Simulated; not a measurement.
# Cs2N2O6, a composed functional: a self-consistent calculation at fixed positions

Program: an electronic-structure code (development build), plane waves with its own PAW datasets. The cell is strained, with displaced atoms. It was generated, and needn't be a real material.

## Input

Lengths are in Å, energies in eV and positions fractional. Keys for the starting density, mixing and convergence are left out.

```yaml
crystal:
  lattice:
    - [5.832527, -0.080895, 0.160939]
    - [-0.071276, 5.207651, 0.008983]
    - [0.137255, 0.008695, 4.880626]
  atoms:
    - { symbol: Cs, position: [0.994883, 0.484066, 0.592419] }
    - { symbol: Cs, position: [0.497676, 0.002492, 0.4017] }
    - { symbol: "N", position: [0.012136, 0.000779, 0.989952] }
    - { symbol: "N", position: [0.515475, 0.499645, 0.0048] }
    - { symbol: O, position: [0.183903, 0.98957, 0.856261] }
    - { symbol: O, position: [0.813192, 0.994756, 0.894162] }
    - { symbol: O, position: [0.675239, 0.488725, 0.112718] }
    - { symbol: O, position: [0.327353, 0.498889, 0.132801] }
    - { symbol: O, position: [0.002561, 0.990804, 0.234702] }
    - { symbol: O, position: [0.516362, 0.495297, 0.771494] }
kpoints:
  mp_grid: { grid: [2, 2, 3], shift: [0, 0, 0] }
magnetization:
  spin_polarized: false
scf:
  occupations: { method: fermi_dirac }
hamiltonian:
  pseudopotentials: { kind: paw }
  xc:
    exchange: hjs_pbesol
    correlation: pbesol
    exx: { coeff: 0.223, omega: 0.184 }
basis:
  ecutwfc: 420
```

## Result

The hybrid ran on the mesh above. Its free energy and density were then corrected to a 3×4×4 mesh, by adding the change that a PBEsol run showed between the two meshes.

- Free energy: -15348.3543 eV per cell, -1534.8354 eV per atom (its zero depends on the PAW datasets)
- Valence electrons: 64
- k-points at the start of the run: 8
- Spin: not polarised

Electrons near each atom are the smooth valence density's integral over a sphere (radii in Å: Cs 1.40, N 1.02, O 0.95). The spheres may overlap, only waves up to 11 Å⁻¹ are summed, and the values aren't ionic charges.

| Atom | Electrons |
|---|---|
| Cs 1 | 6.72 |
| Cs 2 | 6.73 |
| N 3 | 7.25 |
| N 4 | 8.02 |
| O 5 | 6.21 |
| O 6 | 5.98 |
| O 7 | 6.43 |
| O 8 | 6.10 |
| O 9 | 6.16 |
| O 10 | 6.33 |

Long-wave Fourier components of the smooth valence density, as the integral over the cell of the density times exp(-iG·r), in electrons:

| h k l | d, Å | Re | Im |
|---|---|---|---|
| 1 0 0 | 5.824 | -0.70 | 0.76 |
| 0 1 0 | 5.206 | -0.02 | -0.46 |
| 0 0 1 | 4.875 | 14.8 | -0.04 |
| 1 -1 0 | 3.936 | 16.1 | -1.74 |
| 1 0 1 | 3.845 | -1.17 | 2.72 |
| 1 1 0 | 3.829 | 17.1 | -0.86 |
| 1 0 -1 | 3.640 | -0.39 | 0.11 |
| 0 1 1 | 3.567 | -0.26 | 0.07 |
| 0 1 -1 | 3.550 | -0.30 | 0.73 |
| 1 -1 1 | 3.115 | 18.5 | -0.76 |
| 1 1 1 | 3.072 | 19.4 | 0.19 |
| 1 -1 -1 | 3.013 | 15.6 | -0.37 |
| 1 1 -1 | 2.954 | 15.2 | 0.63 |
| 2 0 0 | 2.912 | 8.36 | -1.68 |

This state isn't known to be the ground state.
